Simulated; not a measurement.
# Ba2Mo2P4O16, a composed functional: a self-consistent calculation at fixed positions

Program: an electronic-structure code (development build), plane waves with its own PAW datasets. The cell is a slab in vacuum. It was generated, and needn't be a real material.

## Input

Lengths are in Å, energies in eV and positions fractional. Keys for the starting density, mixing and convergence are left out.

```yaml
crystal:
  lattice:
    - [4.985109, 0.0, 0.0]
    - [0.228436, -7.946027, 0.0]
    - [0.0, 0.0, 24.94905269]
  atoms:
    - { symbol: Ba, position: [0.353892, 0.029488, 0.46828605] }
    - { symbol: Ba, position: [0.760397, 0.046208, 0.6593057] }
    - { symbol: Mo, position: [0.356233, 0.523744, 0.48005188] }
    - { symbol: Mo, position: [0.778265, 0.550647, 0.65110766] }
    - { symbol: P, position: [0.826853, 0.708029, 0.4132642] }
    - { symbol: P, position: [0.24971, 0.752869, 0.58327327] }
    - { symbol: P, position: [0.440189, 0.303468, 0.36985486] }
    - { symbol: P, position: [0.87725, 0.317036, 0.53899291] }
    - { symbol: O, position: [0.521067, 0.73186, 0.43394246] }
    - { symbol: O, position: [0.953799, 0.723588, 0.60748202] }
    - { symbol: O, position: [0.453172, 0.331181, 0.42521733] }
    - { symbol: O, position: [0.885205, 0.344536, 0.59970001] }
    - { symbol: O, position: [0.771017, 0.303498, 0.3406943] }
    - { symbol: O, position: [0.157325, 0.359855, 0.51226474] }
    - { symbol: O, position: [0.826705, 0.669509, 0.34354273] }
    - { symbol: O, position: [0.24182, 0.700852, 0.52490242] }
    - { symbol: O, position: [0.011973, 0.564759, 0.43133602] }
    - { symbol: O, position: [0.47852, 0.586838, 0.61639196] }
    - { symbol: O, position: [0.287153, 0.431822, 0.34420739] }
    - { symbol: O, position: [0.671643, 0.474235, 0.51583336] }
    - { symbol: O, position: [0.931735, 0.888954, 0.4183743] }
    - { symbol: O, position: [0.318496, 0.915999, 0.5968607] }
    - { symbol: O, position: [0.394308, 0.114665, 0.35490661] }
    - { symbol: O, position: [0.814222, 0.142414, 0.52699751] }
kpoints:
  mp_grid: { grid: [4, 3, 1], shift: [0.0, 0.0, 0.0] }
magnetization:
  spin_polarized: false
scf:
  occupations: { method: fermi_dirac, width: 0.0296 }
  lower_state_search: "off"
hamiltonian:
  pseudopotentials: { kind: paw }
  xc: { exchange: r2scan, correlation: pbe }
efield:
  axis: 3
  dipole_correction: true
  amplitude: 0.048
basis:
  ecutwfc: 500
```

## Result

- Free energy: -33991.0959 eV per cell, -1416.2957 eV per atom (its zero depends on the PAW datasets)
- Energy extrapolated to zero smearing: -33991.0711 eV per cell
- Valence electrons: 164
- k-points at the start of the run: 7
- Spin: not polarised

Electrons near each atom are the smooth valence density's integral over a sphere (radii in Å: Ba 1.40, Mo 1.40, P 1.39, O 0.95). The spheres may overlap, only waves up to 11 Å⁻¹ are summed, and the values aren't ionic charges.

| Atom | Electrons |
|---|---|
| Ba 1 | 7.32 |
| Ba 2 | 7.26 |
| Mo 3 | 13.39 |
| Mo 4 | 13.07 |
| P 5 | 8.52 |
| P 6 | 9.13 |
| P 7 | 10.17 |
| P 8 | 9.23 |
| O 9 | 5.84 |
| O 10 | 5.90 |
| O 11 | 6.13 |
| O 12 | 5.95 |
| O 13 | 5.36 |
| O 14 | 6.01 |
| O 15 | 5.43 |
| O 16 | 6.05 |
| O 17 | 5.93 |
| O 18 | 5.82 |
| O 19 | 5.93 |
| O 20 | 5.90 |
| O 21 | 5.85 |
| O 22 | 6.06 |
| O 23 | 5.71 |
| O 24 | 5.97 |

Long-wave Fourier components of the smooth valence density, as its integral over the cell times exp(-iG·r), in electrons:

| h k l | d, Å | Re | Im |
|---|---|---|---|
| 0 0 1 | 24.949 | -131 | 0.45 |
| 0 0 2 | 12.475 | 55.7 | 0.68 |
| 0 0 3 | 8.316 | 7.92 | -2.70 |
| 0 1 0 | 7.946 | -34.4 | 5.12 |
| 0 1 1 | 7.571 | 17.9 | -4.59 |
| 0 1 -1 | 7.571 | 37.7 | -5.76 |
| 0 1 2 | 6.702 | -2.35 | 4.21 |
| 0 1 -2 | 6.702 | -23.8 | 3.69 |
| 0 0 4 | 6.237 | -26.4 | 4.92 |
| 0 1 3 | 5.745 | 0.39 | -0.64 |
| 0 1 -3 | 5.745 | 2.38 | 2.37 |
| 0 0 5 | 4.990 | 6.92 | -8.31 |
| 1 0 0 | 4.983 | -5.28 | 6.02 |
| 0 1 4 | 4.906 | -12.5 | -8.60 |

This state isn't known to be the ground state.
